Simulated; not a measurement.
# Ba2Ag2Bi2Si, HSE06: a self-consistent calculation at fixed positions

Program: an electronic-structure code (development build), plane waves with its own PAW datasets. The cell is a crystal's, with a point defect. It was generated, and needn't be a real material.

## Input

Lengths are in Å, energies in eV and positions fractional. Keys for the starting density, mixing and convergence are left out.

```yaml
crystal:
  lattice:
    - [4.83022, 0.004168, -0.004993]
    - [-2.4115, 4.313327, 0.004137]
    - [-0.00922, 0.003497, 9.461299]
  atoms:
    - { symbol: Ba, position: [0.992121, 0.020982, 0.998692] }
    - { symbol: Ba, position: [0.992975, 0.985111, 0.490018] }
    - { symbol: Ag, position: [0.315014, 0.663962, 0.252762] }
    - { symbol: Ag, position: [0.641576, 0.310488, 0.762536] }
    - { symbol: Bi, position: [0.314781, 0.648504, 0.746567] }
    - { symbol: Bi, position: [0.663729, 0.323521, 0.249162] }
    - { symbol: Si, position: [0.34411, 0.679665, 0.970258] }
kpoints:
  mp_grid: { grid: [3, 3, 1], shift: [0, 0, 0] }
magnetization:
  spin_polarized: false
scf:
  occupations: { method: gaussian, width: 0.0529 }
hamiltonian:
  pseudopotentials: { kind: paw }
  xc: hse06
basis:
  ecutwfc: 420
```

## Result

The hybrid ran on the mesh above. Its free energy and density were then corrected to a 4×4×2 mesh, by adding the change that a PBE run showed between the two meshes.

- Free energy: -52532.4434 eV per cell, -7504.6348 eV per atom (its zero depends on the PAW datasets)
- Valence electrons: 92
- k-points at the start of the run: 5
- Spin: not polarised

Electrons near each atom are the smooth valence density's integral over a sphere (radii in Å: Ba 1.40, Ag 1.40, Bi 1.40, Si 1.40). The spheres may overlap, only waves up to 11 Å⁻¹ are summed, and the values aren't ionic charges.

| Atom | Electrons |
|---|---|
| Ba 1 | 7.53 |
| Ba 2 | 7.35 |
| Ag 3 | 18.15 |
| Ag 4 | 18.07 |
| Bi 5 | 13.29 |
| Bi 6 | 12.96 |
| Si 7 | 3.90 |

Long-wave Fourier components of the smooth valence density, as its integral over the cell times exp(-iG·r), in electrons:

| h k l | d, Å | Re | Im |
|---|---|---|---|
| 0 0 1 | 9.461 | 4.45 | 0.01 |
| 0 0 2 | 4.731 | -39.6 | 4.20 |
| 0 1 0 | 4.315 | -14.7 | -0.39 |
| 1 0 0 | 4.218 | -15.7 | -4.02 |
| 1 -1 0 | 4.212 | -17.6 | 1.82 |
| 0 1 1 | 3.927 | 8.03 | -0.65 |
| 0 1 -1 | 3.925 | -9.90 | -1.17 |
| 1 0 -1 | 3.854 | 5.31 | 2.44 |
| 1 -1 -1 | 3.851 | -8.63 | -0.02 |
| 1 0 1 | 3.851 | -8.39 | -2.77 |
| 1 -1 1 | 3.845 | 6.10 | 2.69 |
| 0 1 2 | 3.189 | 28.6 | 2.09 |
| 0 1 -2 | 3.187 | 26.0 | 2.89 |
| 0 0 3 | 3.154 | -0.59 | 0.36 |

This state isn't known to be the ground state.
